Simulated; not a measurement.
# Be2, PBE: a self-consistent calculation at fixed positions

Program: an electronic-structure code (development build), plane waves with its own PAW datasets. The system is an isolated atom, molecule or cluster in a periodic box.

## Input

Lengths are in Å, energies in eV and positions fractional. Keys for the starting density, mixing and convergence are left out.

```yaml
crystal:
  lattice:
    - [8.682215, 0.0, 0.0]
    - [0.0, 10.787318, 0.0]
    - [0.0, 0.0, 9.440725]
  atoms:
    - { symbol: Be, position: [0.009264, 0.86651, 0.614331] }
    - { symbol: Be, position: [0.132721, 0.96275, 0.722581] }
kpoints:
  mp_grid: { grid: [1, 1, 1], shift: [0.0, 0.0, 0.0] }
magnetization:
  spin_polarized: false
scf:
  occupations: { method: fermi_dirac }
  lower_state_search: "off"
hamiltonian:
  pseudopotentials: { kind: paw }
  xc: pbe
basis:
  ecutwfc: 420
```

## Result

- Free energy: -177.5668 eV per cell, -88.7834 eV per atom (its zero depends on the PAW datasets)
- Energy extrapolated to zero smearing: -177.4884 eV per cell
- Valence electrons: 4
- k-points at the start of the run: 1
- Spin: not polarised

Electrons near each atom are the smooth valence density's integral over a sphere (radii in Å: Be 1.31). The spheres may overlap, only waves up to 11 Å⁻¹ are summed, and the values aren't ionic charges.

| Atom | Electrons |
|---|---|
| Be 1 | 1.42 |
| Be 2 | 1.42 |

Long-wave Fourier components of the smooth valence density, as its integral over the cell times exp(-iG·r), in electrons:

| h k l | d, Å | Re | Im |
|---|---|---|---|
| 0 1 0 | 10.787 | 2.89 | 1.72 |
| 0 0 1 | 9.441 | -1.57 | 2.79 |
| 1 0 0 | 8.682 | 2.76 | -1.32 |
| 0 1 1 | 7.104 | -2.02 | 1.16 |
| 0 1 -1 | 7.104 | 0.07 | -3.10 |
| 1 1 0 | 6.764 | 2.17 | 0.20 |
| 1 -1 0 | 6.764 | 1.68 | -2.51 |
| 1 0 1 | 6.391 | -0.14 | 2.03 |
| 1 0 -1 | 6.391 | -2.40 | -1.69 |
| 1 1 1 | 5.498 | -0.66 | 0.95 |
| 1 1 -1 | 5.498 | -1.00 | -2.23 |
| 1 -1 1 | 5.498 | 1.07 | 2.10 |
| 1 -1 -1 | 5.498 | -2.53 | -0.19 |
| 0 2 0 | 5.394 | 0.97 | 1.79 |

This state isn't known to be the ground state.
